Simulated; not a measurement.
# Bi4I4S4, a composed functional: a self-consistent calculation at fixed positions

Program: an electronic-structure code (development build), plane waves with its own PAW datasets. The cell is disordered. It was generated, and needn't be a real material.

## Input

Lengths are in Å, energies in eV and positions fractional. Keys for the starting density, mixing and convergence are left out.

```yaml
crystal:
  lattice:
    - [6.777817, 0.45946, -0.722831]
    - [0.988029, 8.022602, 0.211933]
    - [1.459098, -0.765152, 7.107119]
  atoms:
    - { symbol: Bi, position: [0.097746, 0.35028, 0.122943] }
    - { symbol: Bi, position: [0.442241, 0.135669, 0.518101] }
    - { symbol: Bi, position: [0.166059, 0.706012, 0.908199] }
    - { symbol: Bi, position: [0.672888, 0.75686, 0.09525] }
    - { symbol: I, position: [0.307, 0.673955, 0.453182] }
    - { symbol: I, position: [0.596832, 0.365918, 0.181345] }
    - { symbol: I, position: [0.620172, 0.473203, 0.733165] }
    - { symbol: I, position: [0.804795, 0.783751, 0.534359] }
    - { symbol: S, position: [0.234046, 0.971131, 0.209577] }
    - { symbol: S, position: [0.970404, 0.182247, 0.48319] }
    - { symbol: S, position: [0.474068, 0.091853, 0.934288] }
    - { symbol: S, position: [0.873298, 0.140956, 0.861036] }
kpoints:
  mp_grid: { grid: [3, 3, 3], shift: [0.5, 0.5, 0.5] }
magnetization:
  spin_polarized: false
scf:
  occupations: { method: fermi_dirac }
  lower_state_search: "off"
hamiltonian:
  pseudopotentials: { kind: paw }
  xc: { exchange: slater, correlation: pbe }
basis:
  ecutwfc: 420
```

## Result

- Free energy: -80537.2129 eV per cell, -6711.4344 eV per atom (its zero depends on the PAW datasets)
- Energy extrapolated to zero smearing: -80537.0650 eV per cell
- Valence electrons: 152
- k-points at the start of the run: 14
- Spin: not polarised

Electrons near each atom are the smooth valence density's integral over a sphere (radii in Å: Bi 1.40, I 1.40, S 1.32). The spheres may overlap, only waves up to 11 Å⁻¹ are summed, and the values aren't ionic charges.

| Atom | Electrons |
|---|---|
| Bi 1 | 12.54 |
| Bi 2 | 12.48 |
| Bi 3 | 12.57 |
| Bi 4 | 12.54 |
| I 5 | 14.94 |
| I 6 | 14.94 |
| I 7 | 14.91 |
| I 8 | 14.92 |
| S 9 | 4.89 |
| S 10 | 4.83 |
| S 11 | 4.90 |
| S 12 | 4.82 |

Long-wave Fourier components of the smooth valence density, as its integral over the cell times exp(-iG·r), in electrons:

| h k l | d, Å | Re | Im |
|---|---|---|---|
| 0 1 0 | 7.926 | -16.4 | 9.31 |
| 0 0 1 | 7.248 | -2.43 | -7.17 |
| 1 0 0 | 6.680 | -20.4 | 6.02 |
| 1 1 0 | 5.669 | 7.84 | 3.06 |
| 0 1 -1 | 5.551 | -1.87 | -8.77 |
| 1 0 1 | 5.177 | -0.18 | 1.56 |
| 0 1 1 | 5.167 | -16.8 | -8.42 |
| 1 -1 0 | 4.686 | 5.89 | -10.9 |
| 1 0 -1 | 4.684 | 15.4 | -0.06 |
| 1 1 1 | 4.540 | -5.34 | 1.68 |
| 1 1 -1 | 4.394 | 5.34 | -16.1 |
| 1 -1 1 | 4.154 | 3.36 | 2.23 |
| 0 2 0 | 3.963 | -29.0 | -1.79 |
| 1 -1 -1 | 3.747 | -13.9 | 3.11 |

This state isn't known to be the ground state.
